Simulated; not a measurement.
# P8Hg8, r2SCAN: a self-consistent calculation at fixed positions

Program: an electronic-structure code (development build), plane waves with its own PAW datasets. The cell is a slab in vacuum. It was generated, and needn't be a real material.

## Input

Lengths are in Å, energies in eV and positions fractional. Keys for the starting density, mixing and convergence are left out.

```yaml
crystal:
  lattice:
    - [7.129701, 0.0, 0.0]
    - [-0.610804, -13.869833, 0.0]
    - [0.0, 0.0, 22.09766476]
  atoms:
    - { symbol: P, position: [0.2796, 0.436656, 0.38847832] }
    - { symbol: P, position: [0.753308, 0.167549, 0.43365172] }
    - { symbol: P, position: [0.708022, 0.670556, 0.43313006] }
    - { symbol: P, position: [0.19683, 0.948158, 0.40130798] }
    - { symbol: Hg, position: [0.789655, 0.374251, 0.38465603] }
    - { symbol: Hg, position: [0.290772, 0.212484, 0.44933299] }
    - { symbol: Hg, position: [0.220536, 0.711736, 0.45239555] }
    - { symbol: Hg, position: [0.703647, 0.872329, 0.38831027] }
    - { symbol: Hg, position: [0.35584, 0.514773, 0.56334262] }
    - { symbol: Hg, position: [0.881226, 0.286572, 0.57228785] }
    - { symbol: Hg, position: [0.622631, 0.818442, 0.56618986] }
    - { symbol: Hg, position: [0.127198, 0.003938, 0.55822844] }
    - { symbol: P, position: [0.150098, 0.775324, 0.60198827] }
    - { symbol: P, position: [0.658069, 0.019488, 0.52816302] }
    - { symbol: P, position: [0.863491, 0.533269, 0.52306372] }
    - { symbol: P, position: [0.370449, 0.267148, 0.61534397] }
kpoints:
  mp_grid: { grid: [3, 2, 1], shift: [0.5, 0.5, 0.0] }
magnetization:
  spin_polarized: false
scf:
  occupations: { method: fermi_dirac }
  lower_state_search: "off"
hamiltonian:
  pseudopotentials: { kind: paw }
  xc: r2scan
efield:
  axis: 3
  dipole_correction: true
basis:
  ecutwfc: 500
```

## Result

- Free energy: -116665.0897 eV per cell, -7291.5681 eV per atom (its zero depends on the PAW datasets)
- Energy extrapolated to zero smearing: -116664.5863 eV per cell
- Valence electrons: 200
- k-points at the start of the run: 3
- Spin: not polarised

Electrons near each atom are the smooth valence density's integral over a sphere (radii in Å: P 1.39, Hg 1.40). The spheres may overlap, only waves up to 11 Å⁻¹ are summed, and the values aren't ionic charges.

| Atom | Electrons |
|---|---|
| P 1 | 3.69 |
| P 2 | 3.73 |
| P 3 | 3.74 |
| P 4 | 3.69 |
| Hg 5 | 18.40 |
| Hg 6 | 18.36 |
| Hg 7 | 18.36 |
| Hg 8 | 18.40 |
| Hg 9 | 18.40 |
| Hg 10 | 18.39 |
| Hg 11 | 18.39 |
| Hg 12 | 18.36 |
| P 13 | 3.71 |
| P 14 | 3.75 |
| P 15 | 3.69 |
| P 16 | 3.68 |

Long-wave Fourier components of the smooth valence density, as its integral over the cell times exp(-iG·r), in electrons:

| h k l | d, Å | Re | Im |
|---|---|---|---|
| 0 0 1 | 22.098 | -174 | -8.73 |
| 0 1 0 | 13.870 | 4.00 | 0.28 |
| 0 1 1 | 11.748 | -4.15 | 0.25 |
| 0 1 -1 | 11.748 | -4.48 | -2.75 |
| 0 0 2 | 11.049 | 108 | 8.21 |
| 0 1 2 | 8.642 | 4.62 | 1.17 |
| 0 1 -2 | 8.642 | 4.93 | 5.63 |
| 0 0 3 | 7.366 | -29.9 | 4.15 |
| 1 0 0 | 7.123 | -0.61 | -2.47 |
| 0 2 0 | 6.935 | -23.5 | 35.0 |
| 1 0 1 | 6.779 | 13.4 | 8.56 |
| 1 0 -1 | 6.779 | -12.6 | 6.00 |
| 0 2 1 | 6.617 | 31.4 | -18.2 |
| 0 2 -1 | 6.617 | 10.1 | -30.2 |

This state isn't known to be the ground state.
